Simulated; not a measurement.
# Te6Ru2, r2SCAN: a self-consistent calculation at fixed positions

Program: an electronic-structure code (development build), plane waves with its own PAW datasets. The cell is a known structure type with other elements put in, at an estimated volume. It was generated, and needn't be a real material.

## Input

Lengths are in Å, energies in eV and positions fractional. Keys for the starting density, mixing and convergence are left out.

```yaml
crystal:
  lattice:
    - [3.032982, -2.169804, -5.485454]
    - [0.0, 3.729201, -5.485454]
    - [4.220156, 2.169804, 5.485454]
  atoms:
    - { symbol: Te, position: [0.917, 0.583, 0.75] }
    - { symbol: Te, position: [0.25, 0.917, 0.75] }
    - { symbol: Te, position: [0.583, 0.25, 0.75] }
    - { symbol: Te, position: [0.083, 0.417, 0.25] }
    - { symbol: Te, position: [0.75, 0.083, 0.25] }
    - { symbol: Te, position: [0.417, 0.75, 0.25] }
    - { symbol: Ru, position: [0.0, 0.0, 0.0] }
    - { symbol: Ru, position: [0.5, 0.5, 0.5] }
kpoints:
  mp_grid: { grid: [4, 4, 3], shift: [0.0, 0.0, 0.5] }
magnetization:
  spin_polarized: false
scf:
  occupations: { method: fermi_dirac }
  lower_state_search: "off"
hamiltonian:
  pseudopotentials: { kind: paw }
  xc: r2scan
basis:
  ecutwfc: 500
```

## Result

- Free energy: -53750.0164 eV per cell, -6718.7520 eV per atom (its zero depends on the PAW datasets)
- Energy extrapolated to zero smearing: -53749.8923 eV per cell
- Valence electrons: 128
- k-points at the start of the run: 17
- Spin: not polarised

Electrons near each atom are the smooth valence density's integral over a sphere (radii in Å: Te 1.40, Ru 1.40). The spheres may overlap, only waves up to 11 Å⁻¹ are summed, and the values aren't ionic charges.

| Atom | Electrons |
|---|---|
| Te 1 | 13.97 |
| Te 2 | 13.98 |
| Te 3 | 13.98 |
| Te 4 | 13.97 |
| Te 5 | 13.98 |
| Te 6 | 13.98 |
| Ru 7 | 15.12 |
| Ru 8 | 15.12 |

Long-wave Fourier components of the smooth valence density, as its integral over the cell times exp(-iG·r), in electrons:

| h k l | d, Å | Re | Im |
|---|---|---|---|
| 0 1 -1 | 4.878 | 25.9 | 0.00 |
| 1 0 -1 | 4.878 | 25.9 | 0.00 |
| 1 1 0 | 4.878 | 25.9 | 0.00 |
| 0 1 1 | 3.600 | 22.4 | 0.00 |
| 1 0 1 | 3.600 | 22.4 | 0.00 |
| 1 1 -2 | 3.600 | 22.4 | 0.00 |
| 1 -1 0 | 3.317 | -9.34 | 0.00 |
| 1 2 -1 | 3.317 | -9.34 | 0.00 |
| 2 1 -1 | 3.317 | -9.34 | 0.00 |
| 0 0 2 | 3.080 | -37.5 | 0.00 |
| 1 2 -2 | 2.920 | -47.3 | 0.00 |
| 1 -1 1 | 2.920 | 47.3 | 0.00 |
| 1 -1 -1 | 2.920 | -47.3 | 0.00 |
| 2 1 0 | 2.920 | -47.3 | 0.00 |

This state isn't known to be the ground state.
